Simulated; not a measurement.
# Si6Ag4Li5, LDA: a self-consistent calculation at fixed positions

Program: an electronic-structure code (development build), plane waves with its own PAW datasets. The cell is a crystal's, with a point defect. It was generated, and needn't be a real material.

## Input

Lengths are in Å, energies in eV and positions fractional. Keys for the starting density, mixing and convergence are left out.

```yaml
crystal:
  lattice:
    - [6.064546, 0.098296, 0.177976]
    - [0.098296, 6.010559, -0.057234]
    - [0.18118, -0.058264, 6.089671]
  atoms:
    - { symbol: Si, position: [0.243776, 0.242545, 0.254474] }
    - { symbol: Si, position: [0.241219, 0.25362, 0.745982] }
    - { symbol: Si, position: [0.759177, 0.738664, 0.745954] }
    - { symbol: Si, position: [0.735796, 0.763147, 0.233049] }
    - { symbol: Ag, position: [0.005646, 0.004551, 0.990075] }
    - { symbol: Ag, position: [0.511563, 0.997085, 0.493726] }
    - { symbol: Ag, position: [0.498703, 0.495137, 0.997076] }
    - { symbol: Ag, position: [0.000874, 0.49506, 0.487367] }
    - { symbol: Li, position: [0.490042, 0.013374, 0.980705] }
    - { symbol: Li, position: [0.501098, 0.503755, 0.498848] }
    - { symbol: Li, position: [0.010859, 0.505423, 0.030998] }
    - { symbol: Si, position: [0.253645, 0.752617, 0.288336] }
    - { symbol: Si, position: [0.744811, 0.24938, 0.752038] }
    - { symbol: Li, position: [0.732854, 0.239351, 0.250937] }
    - { symbol: Li, position: [0.240474, 0.721902, 0.73008] }
kpoints:
  mp_grid: { grid: [3, 3, 3], shift: [0.5, 0.5, 0.0] }
magnetization:
  spin_polarized: false
scf:
  occupations: { method: fermi_dirac }
  lower_state_search: "off"
hamiltonian:
  pseudopotentials: { kind: paw }
  xc: lda
basis:
  ecutwfc: 420
```

## Result

- Free energy: -34493.1653 eV per cell, -2299.5444 eV per atom (its zero depends on the PAW datasets)
- Energy extrapolated to zero smearing: -34493.1215 eV per cell
- Valence electrons: 115
- k-points at the start of the run: 14
- Spin: not polarised

Electrons near each atom are the smooth valence density's integral over a sphere (radii in Å: Si 1.40, Ag 1.40, Li 1.40). The spheres may overlap, only waves up to 11 Å⁻¹ are summed, and the values aren't ionic charges.

| Atom | Electrons |
|---|---|
| Si 1 | 3.29 |
| Si 2 | 3.27 |
| Si 3 | 3.24 |
| Si 4 | 3.30 |
| Ag 5 | 18.29 |
| Ag 6 | 18.40 |
| Ag 7 | 18.36 |
| Ag 8 | 18.43 |
| Li 9 | 3.07 |
| Li 10 | 3.05 |
| Li 11 | 3.04 |
| Si 12 | 3.26 |
| Si 13 | 3.26 |
| Li 14 | 2.97 |
| Li 15 | 2.96 |

Long-wave Fourier components of the smooth valence density, as its integral over the cell times exp(-iG·r), in electrons:

| h k l | d, Å | Re | Im |
|---|---|---|---|
| 0 0 1 | 6.081 | 1.61 | -0.78 |
| 1 0 0 | 6.054 | -2.61 | 0.06 |
| 0 1 0 | 6.007 | -2.65 | -1.33 |
| 1 0 1 | 4.424 | 2.39 | -0.84 |
| 1 1 0 | 4.337 | -2.15 | 0.92 |
| 0 1 -1 | 4.318 | 2.45 | -2.39 |
| 0 1 1 | 4.230 | 1.98 | -0.42 |
| 1 -1 0 | 4.195 | -2.46 | 1.64 |
| 1 0 -1 | 4.168 | 1.66 | -0.99 |
| 1 1 1 | 3.579 | 49.2 | 2.46 |
| 1 -1 1 | 3.546 | 50.8 | 0.45 |
| 1 1 -1 | 3.486 | 48.9 | -3.39 |
| 1 -1 -1 | 3.366 | 48.8 | -5.28 |
| 0 0 2 | 3.040 | 45.8 | 4.61 |

This state isn't known to be the ground state.
